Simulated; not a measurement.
# HfCs2F5O, r2SCAN: a self-consistent calculation at fixed positions

Program: an electronic-structure code (development build), plane waves with its own PAW datasets. The cell is a crystal's, with a point defect. It was generated, and needn't be a real material.

## Input

Lengths are in Å, energies in eV and positions fractional. Keys for the starting density, mixing and convergence are left out.

```yaml
crystal:
  lattice:
    - [3.093681, 5.353119, 0.03054]
    - [-3.076705, 5.343318, 0.141846]
    - [-0.087094, 0.077877, 4.835973]
  atoms:
    - { symbol: Hf, position: [0.012353, 0.988206, 0.016835] }
    - { symbol: Cs, position: [0.327244, 0.33804, 0.694394] }
    - { symbol: Cs, position: [0.653128, 0.677318, 0.297953] }
    - { symbol: F, position: [0.15939, 0.687018, 0.200263] }
    - { symbol: F, position: [0.166065, 0.143928, 0.194764] }
    - { symbol: F, position: [0.692373, 0.152878, 0.200745] }
    - { symbol: F, position: [0.844018, 0.326335, 0.791203] }
    - { symbol: O, position: [0.324875, 0.82878, 0.800615] }
    - { symbol: F, position: [0.824652, 0.837713, 0.811796] }
kpoints:
  mp_grid: { grid: [4, 4, 4], shift: [0.0, 0.0, 0.0] }
magnetization:
  spin_polarized: false
scf:
  occupations: { method: tetrahedron }
  lower_state_search: "off"
hamiltonian:
  pseudopotentials: { kind: paw }
  xc: r2scan
basis:
  ecutwfc: 500
```

## Result

- Free energy: -31732.3663 eV per cell, -3525.8185 eV per atom (its zero depends on the PAW datasets)
- Valence electrons: 85
- k-points at the start of the run: 36
- Spin: not polarised

Electrons near each atom are the smooth valence density's integral over a sphere (radii in Å: Hf 1.40, Cs 1.40, F 0.96, O 0.95). The spheres may overlap, only waves up to 11 Å⁻¹ are summed, and the values aren't ionic charges.

| Atom | Electrons |
|---|---|
| Hf 1 | 25.14 |
| Cs 2 | 6.69 |
| Cs 3 | 6.71 |
| F 4 | 6.88 |
| F 5 | 6.81 |
| F 6 | 6.80 |
| F 7 | 6.75 |
| O 8 | 5.50 |
| F 9 | 6.75 |

Long-wave Fourier components of the smooth valence density, as its integral over the cell times exp(-iG·r), in electrons:

| h k l | d, Å | Re | Im |
|---|---|---|---|
| 1 0 0 | 5.352 | 24.3 | -0.63 |
| 1 1 0 | 5.346 | 23.9 | -0.22 |
| 0 1 0 | 5.333 | 24.5 | 2.08 |
| 0 0 1 | 4.832 | 29.8 | -3.23 |
| 0 1 1 | 3.668 | 22.8 | -2.40 |
| 1 1 1 | 3.644 | 23.8 | -3.71 |
| 1 0 -1 | 3.614 | 26.4 | 0.88 |
| 1 0 1 | 3.560 | 19.2 | -2.67 |
| 1 1 -1 | 3.528 | 20.1 | 4.13 |
| 0 1 -1 | 3.499 | 23.6 | 6.39 |
| 2 1 0 | 3.091 | 14.0 | -2.27 |
| 1 -1 0 | 3.084 | 13.8 | -1.36 |
| 1 2 0 | 3.080 | 11.9 | 1.05 |
| 2 0 0 | 2.676 | -2.25 | -3.15 |

This state isn't known to be the ground state.
